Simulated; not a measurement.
# Ni2Sn2Ti2, PBE +U: a self-consistent calculation at fixed positions

Program: an electronic-structure code (development build), plane waves with its own PAW datasets. The cell matches entry 1540336 of the Crystallography Open Database, at 0.980 times its volume per atom.

## Input

Lengths are in Å, energies in eV and positions fractional. Keys for the starting density, mixing and convergence are left out.

```yaml
crystal:
  lattice:
    - [2.948414, 5.896828, 2.948414]
    - [2.948414, 0.0, 2.948414]
    - [-2.948414, 0.0, 2.948414]
  atoms:
    - { symbol: Ni, position: [0.0, 0.5, 0.5], spin: 2, spin_axis: [-0.44988, 0.36515, 0.81503] }
    - { symbol: Ni, position: [0.5, 0.5, 0.0], spin: 2, spin_axis: [0.81503, 0.36515, -0.44988] }
    - { symbol: Sn, position: [0.25, 0.25, 0.0] }
    - { symbol: Sn, position: [0.75, 0.25, 0.5] }
    - { symbol: Ti, position: [0.0, 0.0, 0.0], spin: 1, spin_axis: [-0.44988, 0.36515, 0.81503] }
    - { symbol: Ti, position: [0.5, 0.0, 0.5], spin: 1, spin_axis: [0.81503, 0.36515, -0.44988] }
kpoints:
  mp_grid: { grid: [3, 5, 4], shift: [0.0, 0.0, 0.0] }
magnetization:
  noncollinear: true
  spin_orbit: false
scf:
  occupations: { method: fermi_dirac }
hamiltonian:
  pseudopotentials: { kind: paw }
  xc: pbe
  hubbard:
    projectors: all-electron-ortho-atomic
    sites:
      - { species: Ni, l: d, u_eff: 3.06 }
      - { species: Ti, l: d, u_eff: 6.24 }
basis:
  ecutwfc: 420
```

## Result

- Free energy: -28712.7439 eV per cell, -4785.4573 eV per atom (its zero depends on the PAW datasets)
- Energy extrapolated to zero smearing: -28712.6916 eV per cell
- Valence electrons: 88
- k-points at the start of the run: 32
- Spin: spinor wavefunctions
- Total spin moment of the cell: about (0.0, 0.0, 0.0) μB

Electrons near each atom are the smooth valence density's integral over a sphere (radii in Å: Ni 1.38, Sn 1.40, Ti 1.40). The spheres may overlap, only waves up to 11 Å⁻¹ are summed, and the values aren't ionic charges. The spin moments are the program's own, under a smooth weight round each atom that overlaps its neighbours', so an atom can show some of a neighbour's spin and they needn't add up to the total.

| Atom | Electrons | Spin moment (x, y, z), μB |
|---|---|---|
| Ni 1 | 17.83 | 0.11, 0.00, -0.11 |
| Ni 2 | 17.83 | -0.11, 0.00, 0.11 |
| Sn 3 | 12.91 | 0.01, 0.00, -0.01 |
| Sn 4 | 12.91 | -0.01, 0.00, 0.01 |
| Ti 5 | 11.11 | -1.16, 0.00, 1.16 |
| Ti 6 | 11.11 | 1.16, 0.00, -1.16 |

Eigenvalues of the Hubbard occupation matrices (spin and orbital together):

- Ni 1 3d: 0.85 0.86 0.90 0.92 0.92 0.92 0.93 0.93 0.93 0.94
- Ni 2 3d: 0.85 0.86 0.90 0.92 0.92 0.92 0.93 0.93 0.93 0.94
- Ti 5 3d: 0.06 0.06 0.06 0.07 0.08 0.11 0.15 0.57 0.85 0.87
- Ti 6 3d: 0.06 0.06 0.06 0.07 0.08 0.11 0.15 0.57 0.85 0.87

Long-wave Fourier components of the smooth valence density, as its integral over the cell times exp(-iG·r), in electrons:

| h k l | d, Å | Re | Im |
|---|---|---|---|
| 0 1 0 | 3.405 | -13.0 | -18.0 |
| 1 0 1 | 3.405 | -12.9 | -18.0 |
| 1 0 -1 | 3.405 | -12.9 | -18.0 |
| 2 1 0 | 3.405 | -13.0 | 18.0 |
| 1 1 -1 | 2.948 | 25.4 | 0.00 |
| 1 1 1 | 2.948 | 25.4 | 0.00 |
| 2 0 0 | 2.948 | 25.4 | 0.00 |
| 1 -1 1 | 2.085 | 43.1 | 0.00 |
| 2 2 0 | 2.085 | 43.0 | 0.00 |
| 0 0 2 | 2.085 | 43.0 | 0.00 |
| 1 -1 -1 | 2.085 | 43.1 | 0.00 |
| 3 1 1 | 2.085 | 43.1 | 0.00 |
| 3 1 -1 | 2.085 | 43.1 | 0.00 |
| 1 2 -1 | 1.778 | -10.5 | 8.64 |

This state isn't known to be the ground state.
